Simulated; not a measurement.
# Sc10Sb6, PBE: a self-consistent calculation at fixed positions

Program: an electronic-structure code (development build), plane waves with its own PAW datasets. The cell is a known structure type with other elements put in, then strained and with its atoms displaced. It was generated, and needn't be a real material.

## Input

Lengths are in Å, energies in eV and positions fractional. Keys for the starting density, mixing and convergence are left out.

```yaml
crystal:
  lattice:
    - [8.269577, -0.023451, 0.142018]
    - [-4.155097, 7.212527, -0.164634]
    - [0.102988, -0.078399, 6.284141]
  atoms:
    - { symbol: Sc, position: [0.205639, 0.969646, 0.240064] }
    - { symbol: Sc, position: [0.229341, 0.248048, 0.747343] }
    - { symbol: Sc, position: [0.996812, 0.240157, 0.251749] }
    - { symbol: Sc, position: [0.759464, 0.009923, 0.750439] }
    - { symbol: Sc, position: [0.751824, 0.76127, 0.25872] }
    - { symbol: Sc, position: [0.979093, 0.75372, 0.729573] }
    - { symbol: Sc, position: [0.318713, 0.632071, 0.049138] }
    - { symbol: Sc, position: [0.655525, 0.352198, 0.515572] }
    - { symbol: Sc, position: [0.679315, 0.356256, 0.010657] }
    - { symbol: Sc, position: [0.325887, 0.642331, 0.485783] }
    - { symbol: Sb, position: [0.602658, 0.996997, 0.223856] }
    - { symbol: Sb, position: [0.59611, 0.604509, 0.775827] }
    - { symbol: Sb, position: [0.992304, 0.609501, 0.255464] }
    - { symbol: Sb, position: [0.423448, 0.998342, 0.712988] }
    - { symbol: Sb, position: [0.353365, 0.376314, 0.2727] }
    - { symbol: Sb, position: [0.996263, 0.416681, 0.790898] }
kpoints:
  mp_grid: { grid: [3, 3, 3], shift: [0.0, 0.0, 0.5] }
magnetization:
  spin_polarized: false
scf:
  occupations: { method: fermi_dirac }
  lower_state_search: "off"
hamiltonian:
  pseudopotentials: { kind: paw }
  xc: pbe
basis:
  ecutwfc: 420
```

## Result

- Free energy: -60275.8702 eV per cell, -3767.2419 eV per atom (its zero depends on the PAW datasets)
- Energy extrapolated to zero smearing: -60275.6157 eV per cell
- Valence electrons: 200
- k-points at the start of the run: 14
- Spin: not polarised

Electrons near each atom are the smooth valence density's integral over a sphere (radii in Å: Sc 1.40, Sb 1.40). The spheres may overlap, only waves up to 11 Å⁻¹ are summed, and the values aren't ionic charges.

| Atom | Electrons |
|---|---|
| Sc 1 | 9.50 |
| Sc 2 | 9.43 |
| Sc 3 | 9.58 |
| Sc 4 | 9.49 |
| Sc 5 | 9.50 |
| Sc 6 | 9.47 |
| Sc 7 | 9.76 |
| Sc 8 | 9.60 |
| Sc 9 | 9.64 |
| Sc 10 | 9.71 |
| Sb 11 | 13.26 |
| Sb 12 | 13.36 |
| Sb 13 | 13.41 |
| Sb 14 | 13.23 |
| Sb 15 | 13.43 |
| Sb 16 | 13.35 |

Long-wave Fourier components of the smooth valence density, as the integral over the cell of the density times exp(-iG·r), in electrons:

| h k l | d, Å | Re | Im |
|---|---|---|---|
| 0 1 0 | 7.199 | -19.0 | 1.57 |
| 1 -1 0 | 7.184 | -10.7 | 4.12 |
| 1 0 0 | 7.153 | -9.12 | 1.04 |
| 0 0 1 | 6.280 | 0.49 | -4.16 |
| 1 -1 1 | 4.829 | 0.23 | 3.75 |
| 0 1 -1 | 4.793 | -6.24 | -0.74 |
| 1 0 1 | 4.758 | -3.77 | 1.23 |
| 1 0 -1 | 4.681 | 10.7 | 8.34 |
| 0 1 1 | 4.674 | -0.36 | -1.55 |
| 1 -1 -1 | 4.633 | -5.42 | 5.42 |
| 1 -2 0 | 4.160 | -14.8 | 1.70 |
| 1 1 0 | 4.141 | -15.4 | 4.76 |
| 2 -1 0 | 4.133 | -2.78 | -8.99 |
| 0 2 0 | 3.599 | 9.46 | 1.56 |

This state isn't known to be the ground state.
